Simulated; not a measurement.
# Ba2CuFO2, HSE06: a self-consistent calculation at fixed positions

Program: an electronic-structure code (development build), plane waves with its own PAW datasets. The cell is a known structure type with other elements put in, at an estimated volume. It was generated, and needn't be a real material.

## Input

Lengths are in Å, energies in eV and positions fractional. Keys for the starting density, mixing and convergence are left out.

```yaml
crystal:
  lattice:
    - [2.03761673, 3.52925358, 0.0]
    - [-2.03761673, 3.52925358, 0.0]
    - [0.0, -2.35283572, 9.10173434]
  atoms:
    - { symbol: Ba, position: [0.255, 0.255, 0.765] }
    - { symbol: Ba, position: [0.745, 0.745, 0.235] }
    - { symbol: Cu, position: [0.5, 0.5, 0.5] }
    - { symbol: F, position: [0.0, 0.0, 0.0] }
    - { symbol: O, position: [0.437, 0.437, 0.311] }
    - { symbol: O, position: [0.563, 0.563, 0.689] }
kpoints:
  mp_grid: { grid: [3, 3, 1], shift: [0, 0, 0] }
magnetization:
  spin_polarized: false
scf:
  occupations: { method: fermi_dirac }
hamiltonian:
  pseudopotentials: { kind: paw }
  xc: hse06
basis:
  ecutwfc: 420
```

## Result

The hybrid ran on the mesh above. Its free energy and density were then corrected to a 5×5×2 mesh, by adding the change that a PBE run showed between the two meshes.

- Free energy: -20481.6920 eV per cell, -3413.6153 eV per atom (its zero depends on the PAW datasets)
- Valence electrons: 58
- k-points at the start of the run: 4
- Spin: not polarised

Electrons near each atom are the smooth valence density's integral over a sphere (radii in Å: Ba 1.40, Cu 1.40, F 0.96, O 0.95). The spheres may overlap, only waves up to 11 Å⁻¹ are summed, and the values aren't ionic charges.

| Atom | Electrons |
|---|---|
| Ba 1 | 7.45 |
| Ba 2 | 7.45 |
| Cu 3 | 19.72 |
| F 4 | 6.68 |
| O 5 | 5.82 |
| O 6 | 5.82 |

Long-wave Fourier components of the smooth valence density, as its integral over the cell times exp(-iG·r), in electrons:

| h k l | d, Å | Re | Im |
|---|---|---|---|
| 0 0 1 | 9.102 | -14.2 | 0.00 |
| 0 0 2 | 4.551 | 3.45 | 0.00 |
| 0 1 0 | 3.500 | -19.0 | 0.00 |
| 1 0 0 | 3.500 | -19.0 | 0.00 |
| 1 1 -1 | 3.500 | -19.0 | 0.00 |
| 0 1 -1 | 3.417 | 19.7 | 0.00 |
| 1 1 0 | 3.417 | 19.7 | 0.00 |
| 1 0 -1 | 3.417 | 19.7 | 0.00 |
| 0 1 1 | 3.135 | 27.9 | 0.00 |
| 1 0 1 | 3.135 | 27.9 | 0.00 |
| 1 1 -2 | 3.135 | 27.9 | 0.00 |
| 0 0 3 | 3.034 | -2.59 | 0.00 |
| 0 1 -2 | 2.964 | -6.32 | 0.00 |
| 1 0 -2 | 2.964 | -6.32 | 0.00 |

This state isn't known to be the ground state.
